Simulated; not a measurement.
# Y4Ge8Rh8, PBE: a self-consistent calculation at fixed positions

Program: an electronic-structure code (development build), plane waves with its own PAW datasets. The cell is a slab in vacuum. It was generated, and needn't be a real material.

## Input

Lengths are in Å, energies in eV and positions fractional. Keys for the starting density, mixing and convergence are left out.

```yaml
crystal:
  lattice:
    - [4.051837, 0.0, 0.0]
    - [-0.041394, -4.006626, 0.0]
    - [0.0, 0.0, 32.372732]
  atoms:
    - { symbol: "Y", position: [0.18101, 0.189096, 0.056008] }
    - { symbol: "Y", position: [0.6791, 0.663498, 0.213625] }
    - { symbol: "Y", position: [0.200942, 0.15574, 0.370292] }
    - { symbol: "Y", position: [0.681312, 0.657904, 0.525428] }
    - { symbol: Ge, position: [0.690085, 0.682445, 0.097274] }
    - { symbol: Ge, position: [0.197377, 0.171896, 0.251751] }
    - { symbol: Ge, position: [0.696099, 0.650511, 0.407336] }
    - { symbol: Ge, position: [0.176242, 0.124716, 0.563631] }
    - { symbol: Ge, position: [0.687673, 0.687785, 0.018859] }
    - { symbol: Ge, position: [0.178319, 0.177292, 0.175369] }
    - { symbol: Ge, position: [0.67022, 0.648776, 0.33339] }
    - { symbol: Ge, position: [0.176024, 0.150422, 0.489139] }
    - { symbol: Rh, position: [0.695069, 0.158153, 0.134376] }
    - { symbol: Rh, position: [0.197949, 0.651563, 0.291114] }
    - { symbol: Rh, position: [0.679888, 0.12832, 0.446731] }
    - { symbol: Rh, position: [0.192527, 0.62814, 0.603308] }
    - { symbol: Rh, position: [0.196542, 0.679305, 0.136891] }
    - { symbol: Rh, position: [0.667306, 0.162847, 0.292338] }
    - { symbol: Rh, position: [0.184896, 0.641054, 0.447864] }
    - { symbol: Rh, position: [0.68951, 0.142828, 0.605661] }
kpoints:
  mp_grid: { grid: [5, 5, 1], shift: [0.0, 0.0, 0.0] }
magnetization:
  spin_polarized: false
scf:
  occupations: { method: fermi_dirac }
  lower_state_search: "off"
hamiltonian:
  pseudopotentials: { kind: paw }
  xc: pbe
basis:
  ecutwfc: 420
```

## Result

- Free energy: -100989.5871 eV per cell, -5049.4794 eV per atom (its zero depends on the PAW datasets)
- Energy extrapolated to zero smearing: -100989.3933 eV per cell
- Valence electrons: 292
- k-points at the start of the run: 13
- Spin: not polarised

Electrons near each atom are the smooth valence density's integral over a sphere (radii in Å: Y 1.40, Ge 1.40, Rh 1.40). The spheres may overlap, only waves up to 11 Å⁻¹ are summed, and the values aren't ionic charges.

| Atom | Electrons |
|---|---|
| Y 1 | 8.85 |
| Y 2 | 8.91 |
| Y 3 | 8.91 |
| Y 4 | 8.89 |
| Ge 5 | 13.67 |
| Ge 6 | 13.61 |
| Ge 7 | 13.63 |
| Ge 8 | 13.53 |
| Ge 9 | 12.77 |
| Ge 10 | 13.62 |
| Ge 11 | 13.57 |
| Ge 12 | 13.53 |
| Rh 13 | 16.68 |
| Rh 14 | 16.62 |
| Rh 15 | 16.60 |
| Rh 16 | 16.22 |
| Rh 17 | 16.64 |
| Rh 18 | 16.61 |
| Rh 19 | 16.60 |
| Rh 20 | 16.17 |

Long-wave Fourier components of the smooth valence density, as its integral over the cell times exp(-iG·r), in electrons:

| h k l | d, Å | Re | Im |
|---|---|---|---|
| 0 0 1 | 32.373 | -64.8 | -120 |
| 0 0 2 | 16.186 | 27.5 | -42.8 |
| 0 0 3 | 10.791 | -17.9 | -0.56 |
| 0 0 4 | 8.093 | -21.5 | -26.7 |
| 0 0 5 | 6.474 | 1.23 | -10.5 |
| 0 0 6 | 5.396 | -19.5 | 60.5 |
| 0 0 7 | 4.625 | 59.0 | -40.5 |
| 1 0 0 | 4.052 | -2.92 | -1.13 |
| 0 0 8 | 4.047 | 2.58 | -1.96 |
| 1 0 1 | 4.020 | -2.80 | 19.6 |
| 1 0 -1 | 4.020 | -6.73 | 8.96 |
| 0 1 0 | 4.007 | 2.25 | 1.65 |
| 0 1 1 | 3.976 | -3.90 | 15.9 |
| 0 1 -1 | 3.976 | -9.77 | 8.84 |

This state isn't known to be the ground state.
